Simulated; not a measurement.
# Ca2Cu2O4, PBE: a self-consistent calculation at fixed positions

Program: an electronic-structure code (development build), plane waves with its own PAW datasets. The cell matches entry 1525980 of the Crystallography Open Database, at 1.040 times its volume per atom.

## Input

Lengths are in Å, energies in eV and positions fractional. Keys for the starting density, mixing and convergence are left out.

```yaml
crystal:
  lattice:
    - [3.94885689, 0.0, 3.25372838]
    - [0.0, 3.94885689, 0.0]
    - [3.94885689, 0.0, -3.25372838]
  atoms:
    - { symbol: Ca, position: [0.0, 0.5, 0.5] }
    - { symbol: Ca, position: [0.5, 0.5, 0.0] }
    - { symbol: Cu, position: [0.0, 0.0, 0.0], spin: 1.0 }
    - { symbol: Cu, position: [0.5, 0.0, 0.5], spin: 1.0 }
    - { symbol: O, position: [0.0, 0.5, 0.0] }
    - { symbol: O, position: [0.5, 0.5, 0.5] }
    - { symbol: O, position: [0.25, 0.0, 0.25] }
    - { symbol: O, position: [0.75, 0.0, 0.75] }
kpoints:
  mp_grid: { grid: [4, 5, 4], shift: [0.5, 0.0, 0.5] }
magnetization:
  spin_polarized: true
scf:
  occupations: { method: cold, width: 0.0395 }
hamiltonian:
  pseudopotentials: { kind: paw }
  xc: pbe
basis:
  ecutwfc: 420
```

## Result

- Free energy: -19157.9368 eV per cell, -2394.7421 eV per atom (its zero depends on the PAW datasets)
- Energy extrapolated to zero smearing: -19157.9362 eV per cell
- Valence electrons: 82
- k-points at the start of the run: 18
- Spin: collinear, with every site's spin moment under 0.01 μB

Electrons near each atom are the smooth valence density's integral over a sphere (radii in Å: Ca 1.40, Cu 1.40, O 0.95). The spheres may overlap, only waves up to 11 Å⁻¹ are summed, and the values aren't ionic charges.

| Atom | Electrons |
|---|---|
| Ca 1 | 8.48 |
| Ca 2 | 8.48 |
| Cu 3 | 18.95 |
| Cu 4 | 18.95 |
| O 5 | 5.64 |
| O 6 | 5.64 |
| O 7 | 5.63 |
| O 8 | 5.63 |

Long-wave Fourier components of the smooth valence density, as its integral over the cell times exp(-iG·r), in electrons:

| h k l | d, Å | Re | Im |
|---|---|---|---|
| 0 1 0 | 3.949 | 18.2 | 0.00 |
| 1 0 1 | 3.949 | 18.2 | 0.00 |
| 1 0 -1 | 3.254 | 36.8 | 0.00 |
| 1 1 1 | 2.792 | 21.4 | 0.00 |
| 1 -1 1 | 2.792 | 21.4 | 0.00 |
| 0 0 2 | 2.511 | 35.9 | 0.00 |
| 1 1 -1 | 2.511 | 35.9 | 0.00 |
| 1 -1 -1 | 2.511 | 35.9 | 0.00 |
| 2 0 0 | 2.511 | 35.9 | 0.00 |
| 0 1 2 | 2.119 | 3.05 | 0.00 |
| 0 1 -2 | 2.119 | 3.05 | 0.00 |
| 2 1 0 | 2.119 | 3.05 | 0.00 |
| 2 -1 0 | 2.119 | 3.05 | 0.00 |
| 0 2 0 | 1.974 | 41.5 | 0.00 |

This state isn't known to be the ground state.
